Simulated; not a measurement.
# Bi4Si2As4, RPBE: a self-consistent calculation at fixed positions

Program: an electronic-structure code (development build), plane waves with its own PAW datasets. The cell is a known structure type with other elements put in, at an estimated volume. It was generated, and needn't be a real material.

## Input

Lengths are in Å, energies in eV and positions fractional. Keys for the starting density, mixing and convergence are left out.

```yaml
crystal:
  lattice:
    - [0.0, 0.0, 6.29646]
    - [6.636503, -3.501404, 3.14823]
    - [6.636503, 3.501404, -3.14823]
  atoms:
    - { symbol: Bi, position: [0.34, 0.0129, 0.6929] }
    - { symbol: Bi, position: [0.66, 0.9871, 0.3071] }
    - { symbol: Bi, position: [0.16, 0.6929, 0.0129] }
    - { symbol: Bi, position: [0.84, 0.3071, 0.9871] }
    - { symbol: Si, position: [0.25, 0.5, 0.5] }
    - { symbol: Si, position: [0.75, 0.5, 0.5] }
    - { symbol: As, position: [0.3252, 0.773, 0.4234] }
    - { symbol: As, position: [0.6748, 0.227, 0.5766] }
    - { symbol: As, position: [0.1748, 0.4234, 0.773] }
    - { symbol: As, position: [0.8252, 0.5766, 0.227] }
kpoints:
  mp_grid: { grid: [4, 3, 3], shift: [0.5, 0.0, 0.0] }
magnetization:
  spin_polarized: false
scf:
  occupations: { method: fermi_dirac }
  lower_state_search: "off"
hamiltonian:
  pseudopotentials: { kind: paw }
  xc: rpbe
basis:
  ecutwfc: 420
```

## Result

- Free energy: -70370.5123 eV per cell, -7037.0512 eV per atom (its zero depends on the PAW datasets)
- Energy extrapolated to zero smearing: -70370.3892 eV per cell
- Valence electrons: 128
- k-points at the start of the run: 12
- Spin: not polarised

Electrons near each atom are the smooth valence density's integral over a sphere (radii in Å: Bi 1.40, Si 1.40, As 1.40). The spheres may overlap, only waves up to 11 Å⁻¹ are summed, and the values aren't ionic charges.

| Atom | Electrons |
|---|---|
| Bi 1 | 12.59 |
| Bi 2 | 12.59 |
| Bi 3 | 12.59 |
| Bi 4 | 12.59 |
| Si 5 | 3.54 |
| Si 6 | 3.54 |
| As 7 | 14.01 |
| As 8 | 14.01 |
| As 9 | 14.01 |
| As 10 | 14.01 |

Long-wave Fourier components of the smooth valence density, as its integral over the cell times exp(-iG·r), in electrons:

| h k l | d, Å | Re | Im |
|---|---|---|---|
| 0 1 1 | 6.636 | 10.1 | 0.00 |
| 0 0 1 | 6.194 | -9.62 | 0.00 |
| 0 1 0 | 6.194 | -9.62 | 0.00 |
| 1 0 -2 | 3.826 | -7.04 | 0.00 |
| 1 1 1 | 3.826 | -7.02 | 0.00 |
| 1 2 0 | 3.826 | 7.04 | 0.00 |
| 1 -1 -1 | 3.826 | 7.02 | 0.00 |
| 0 1 2 | 3.740 | -16.8 | 0.00 |
| 0 2 1 | 3.740 | -16.8 | 0.00 |
| 0 1 -1 | 3.501 | -38.0 | 0.00 |
| 0 2 2 | 3.318 | -60.0 | 0.00 |
| 2 1 -1 | 3.148 | 71.9 | 0.00 |
| 0 0 2 | 3.097 | -1.94 | 0.00 |
| 0 2 0 | 3.097 | -1.94 | 0.00 |

This state isn't known to be the ground state.
